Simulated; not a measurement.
# Lu4Zn4, r2SCAN: a self-consistent calculation at fixed positions

Program: an electronic-structure code (development build), plane waves with its own PAW datasets. The cell is strained, with displaced atoms. It was generated, and needn't be a real material.

## Input

Lengths are in Å, energies in eV and positions fractional. Keys for the starting density, mixing and convergence are left out.

```yaml
crystal:
  lattice:
    - [6.955603, 0.024152, -0.032461]
    - [0.024152, 6.998569, -0.002669]
    - [-0.01623, -0.001334, 3.490134]
  atoms:
    - { symbol: Lu, position: [0.00024, 0.006205, 0.973458] }
    - { symbol: Lu, position: [0.012085, 0.495841, 0.001353] }
    - { symbol: Lu, position: [0.489513, 0.987298, 0.983998] }
    - { symbol: Lu, position: [0.496473, 0.517365, 0.984553] }
    - { symbol: Zn, position: [0.229019, 0.270986, 0.538126] }
    - { symbol: Zn, position: [0.250335, 0.747766, 0.499937] }
    - { symbol: Zn, position: [0.740628, 0.240463, 0.495923] }
    - { symbol: Zn, position: [0.74877, 0.757003, 0.498985] }
kpoints:
  mp_grid: { grid: [3, 3, 5], shift: [0.0, 0.5, 0.0] }
magnetization:
  spin_polarized: false
scf:
  occupations: { method: fermi_dirac }
  lower_state_search: "off"
hamiltonian:
  pseudopotentials: { kind: paw }
  xc: r2scan
basis:
  ecutwfc: 500
```

## Result

- Free energy: -72280.2845 eV per cell, -9035.0356 eV per atom (its zero depends on the PAW datasets)
- Energy extrapolated to zero smearing: -72280.1961 eV per cell
- Valence electrons: 148
- k-points at the start of the run: 23
- Spin: not polarised

Electrons near each atom are the smooth valence density's integral over a sphere (radii in Å: Lu 1.40, Zn 1.40). The spheres may overlap, only waves up to 11 Å⁻¹ are summed, and the values aren't ionic charges.

| Atom | Electrons |
|---|---|
| Lu 1 | 22.81 |
| Lu 2 | 22.83 |
| Lu 3 | 22.80 |
| Lu 4 | 22.81 |
| Zn 5 | 11.37 |
| Zn 6 | 11.36 |
| Zn 7 | 11.25 |
| Zn 8 | 11.29 |

Long-wave Fourier components of the smooth valence density, as its integral over the cell times exp(-iG·r), in electrons:

| h k l | d, Å | Re | Im |
|---|---|---|---|
| 0 1 0 | 6.998 | -0.41 | 2.95 |
| 1 0 0 | 6.955 | 0.69 | -3.73 |
| 1 1 0 | 4.950 | 0.08 | -3.00 |
| 1 -1 0 | 4.916 | -0.46 | 9.48 |
| 0 2 0 | 3.499 | 37.3 | 0.31 |
| 0 0 1 | 3.490 | 37.4 | 8.52 |
| 2 0 0 | 3.478 | 37.5 | -3.20 |
| 1 2 0 | 3.135 | 2.51 | -2.22 |
| 1 0 -1 | 3.131 | -3.07 | -2.80 |
| 0 1 -1 | 3.124 | -1.56 | -1.01 |
| 2 1 0 | 3.123 | -3.09 | 6.08 |
| 0 1 1 | 3.122 | 1.78 | 4.66 |
| 1 -2 0 | 3.117 | -2.39 | -4.05 |
| 1 0 1 | 3.108 | 1.88 | -3.60 |

This state isn't known to be the ground state.
